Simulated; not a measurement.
# Se8Pr6, RPBE: a self-consistent calculation at fixed positions

Program: an electronic-structure code (development build), plane waves with its own PAW datasets. The cell is a slab in vacuum. It was generated, and needn't be a real material.

## Input

Lengths are in Å, energies in eV and positions fractional. Keys for the starting density, mixing and convergence are left out.

```yaml
crystal:
  lattice:
    - [7.698528, 0.0, 0.0]
    - [-2.728865, -7.361347, 0.0]
    - [0.0, 0.0, 22.99465986]
  atoms:
    - { symbol: Se, position: [0.061761, 0.098442, 0.38091924] }
    - { symbol: Se, position: [0.64392, 0.820589, 0.48293648] }
    - { symbol: Se, position: [0.03033, 0.907127, 0.62360699] }
    - { symbol: Se, position: [0.595398, 0.145184, 0.57701512] }
    - { symbol: Se, position: [0.142619, 0.821493, 0.48293887] }
    - { symbol: Se, position: [0.348319, 0.414708, 0.51552134] }
    - { symbol: Se, position: [0.810064, 0.392619, 0.43749349] }
    - { symbol: Se, position: [0.01165, 0.429149, 0.63034896] }
    - { symbol: Pr, position: [0.947744, 0.130147, 0.51059702] }
    - { symbol: Pr, position: [0.19145, 0.473383, 0.41456538] }
    - { symbol: Pr, position: [0.326703, 0.816378, 0.58319818] }
    - { symbol: Pr, position: [0.73237, 0.59031, 0.56639501] }
    - { symbol: Pr, position: [0.415494, 0.186451, 0.43957149] }
    - { symbol: Pr, position: [0.783873, 0.699923, 0.36965104] }
kpoints:
  mp_grid: { grid: [3, 3, 1], shift: [0.5, 0.0, 0.0] }
magnetization:
  spin_polarized: false
scf:
  occupations: { method: fermi_dirac }
  lower_state_search: "off"
hamiltonian:
  pseudopotentials: { kind: paw }
  xc: rpbe
efield:
  axis: 3
  dipole_correction: true
basis:
  ecutwfc: 420
```

## Result

- Free energy: -85481.6056 eV per cell, -6105.8290 eV per atom (its zero depends on the PAW datasets)
- Energy extrapolated to zero smearing: -85480.1072 eV per cell
- Valence electrons: 206
- k-points at the start of the run: 5
- Spin: not polarised

Electrons near each atom are the smooth valence density's integral over a sphere (radii in Å: Se 1.40, Pr 1.40). The spheres may overlap, only waves up to 11 Å⁻¹ are summed, and the values aren't ionic charges.

| Atom | Electrons |
|---|---|
| Se 1 | 15.07 |
| Se 2 | 15.09 |
| Se 3 | 14.96 |
| Se 4 | 15.01 |
| Se 5 | 15.06 |
| Se 6 | 15.19 |
| Se 7 | 15.13 |
| Se 8 | 14.79 |
| Pr 9 | 10.36 |
| Pr 10 | 10.50 |
| Pr 11 | 10.46 |
| Pr 12 | 10.33 |
| Pr 13 | 10.47 |
| Pr 14 | 10.37 |

Long-wave Fourier components of the smooth valence density, as the integral over the cell of the density times exp(-iG·r), in electrons:

| h k l | d, Å | Re | Im |
|---|---|---|---|
| 0 0 1 | 22.995 | -177 | 3.33 |
| 0 0 2 | 11.497 | 106 | -3.76 |
| 0 0 3 | 7.665 | -29.2 | -0.11 |
| 0 1 0 | 7.361 | 1.57 | -2.81 |
| 1 0 0 | 7.218 | 29.2 | -0.01 |
| 0 1 1 | 7.011 | -6.57 | 4.78 |
| 0 1 -1 | 7.011 | 3.97 | 0.71 |
| 1 0 1 | 6.887 | -15.4 | 1.19 |
| 1 0 -1 | 6.887 | -19.6 | -0.51 |
| 1 -1 0 | 6.381 | 7.65 | -8.84 |
| 0 1 2 | 6.199 | 9.99 | -6.81 |
| 0 1 -2 | 6.199 | -9.05 | 3.29 |
| 1 -1 1 | 6.148 | -2.55 | -13.7 |
| 1 -1 -1 | 6.148 | -8.36 | 26.6 |

This state isn't known to be the ground state. Spin polarisation was switched off, and a magnetic state may lie much lower.
